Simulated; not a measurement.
# Se4Cl4Hg6, PBE: a self-consistent calculation at fixed positions

Program: an electronic-structure code (development build), plane waves with its own PAW datasets. The cell is a slab in vacuum. It was generated, and needn't be a real material.

## Input

Lengths are in Å, energies in eV and positions fractional. Keys for the starting density, mixing and convergence are left out.

```yaml
crystal:
  lattice:
    - [7.824694, 0.0, 0.0]
    - [-2.736407, 7.153528, 0.0]
    - [0.0, 0.0, 16.066473]
  atoms:
    - { symbol: Se, position: [0.128093, 0.097508, 0.363175] }
    - { symbol: Se, position: [0.598435, 0.537209, 0.341939] }
    - { symbol: Se, position: [0.358381, 0.849266, 0.121995] }
    - { symbol: Se, position: [0.791905, 0.330719, 0.139494] }
    - { symbol: Cl, position: [0.841719, 0.836966, 0.156933] }
    - { symbol: Cl, position: [0.597067, 0.043938, 0.339798] }
    - { symbol: Cl, position: [0.113475, 0.603062, 0.327142] }
    - { symbol: Cl, position: [0.309167, 0.324213, 0.144451] }
    - { symbol: Hg, position: [0.270659, 0.002217, 0.239238] }
    - { symbol: Hg, position: [0.896902, 0.143887, 0.042027] }
    - { symbol: Hg, position: [0.944473, 0.239455, 0.259155] }
    - { symbol: Hg, position: [0.493707, 0.675551, 0.218262] }
    - { symbol: Hg, position: [0.874409, 0.802279, 0.363666] }
    - { symbol: Hg, position: [0.049957, 0.600724, 0.117347] }
kpoints:
  mp_grid: { grid: [3, 3, 1], shift: [0.0, 0.0, 0.0] }
magnetization:
  spin_polarized: false
scf:
  occupations: { method: fermi_dirac }
  lower_state_search: "off"
hamiltonian:
  pseudopotentials: { kind: paw }
  xc: pbe
basis:
  ecutwfc: 420
```

## Result

- Free energy: -109077.8022 eV per cell, -7791.2716 eV per atom (its zero depends on the PAW datasets)
- Energy extrapolated to zero smearing: -109077.7091 eV per cell
- Valence electrons: 212
- k-points at the start of the run: 5
- Spin: not polarised

Electrons near each atom are the smooth valence density's integral over a sphere (radii in Å: Se 1.40, Cl 1.28, Hg 1.40). The spheres may overlap, only waves up to 11 Å⁻¹ are summed, and the values aren't ionic charges.

| Atom | Electrons |
|---|---|
| Se 1 | 15.05 |
| Se 2 | 14.95 |
| Se 3 | 15.14 |
| Se 4 | 15.17 |
| Cl 5 | 6.17 |
| Cl 6 | 6.12 |
| Cl 7 | 6.15 |
| Cl 8 | 6.16 |
| Hg 9 | 18.61 |
| Hg 10 | 18.49 |
| Hg 11 | 18.51 |
| Hg 12 | 18.59 |
| Hg 13 | 18.67 |
| Hg 14 | 18.67 |

Long-wave Fourier components of the smooth valence density, as its integral over the cell times exp(-iG·r), in electrons:

| h k l | d, Å | Re | Im |
|---|---|---|---|
| 0 0 1 | 16.067 | 28.2 | -163 |
| 0 0 2 | 8.033 | -59.5 | -19.1 |
| 1 0 0 | 7.308 | 34.5 | 5.21 |
| 0 1 0 | 7.154 | 14.2 | 7.30 |
| 1 0 1 | 6.652 | 7.78 | -18.1 |
| 1 0 -1 | 6.652 | 12.5 | 15.4 |
| 0 1 1 | 6.535 | 7.11 | -17.3 |
| 0 1 -1 | 6.535 | -14.1 | -2.55 |
| 1 -1 0 | 6.376 | -0.77 | 11.9 |
| 1 -1 1 | 5.927 | -39.4 | 19.0 |
| 1 -1 -1 | 5.927 | -47.0 | 22.6 |
| 1 0 2 | 5.406 | 3.41 | 14.1 |
| 1 0 -2 | 5.406 | 25.3 | 13.2 |
| 0 0 3 | 5.356 | 10.7 | -18.0 |

This state isn't known to be the ground state.
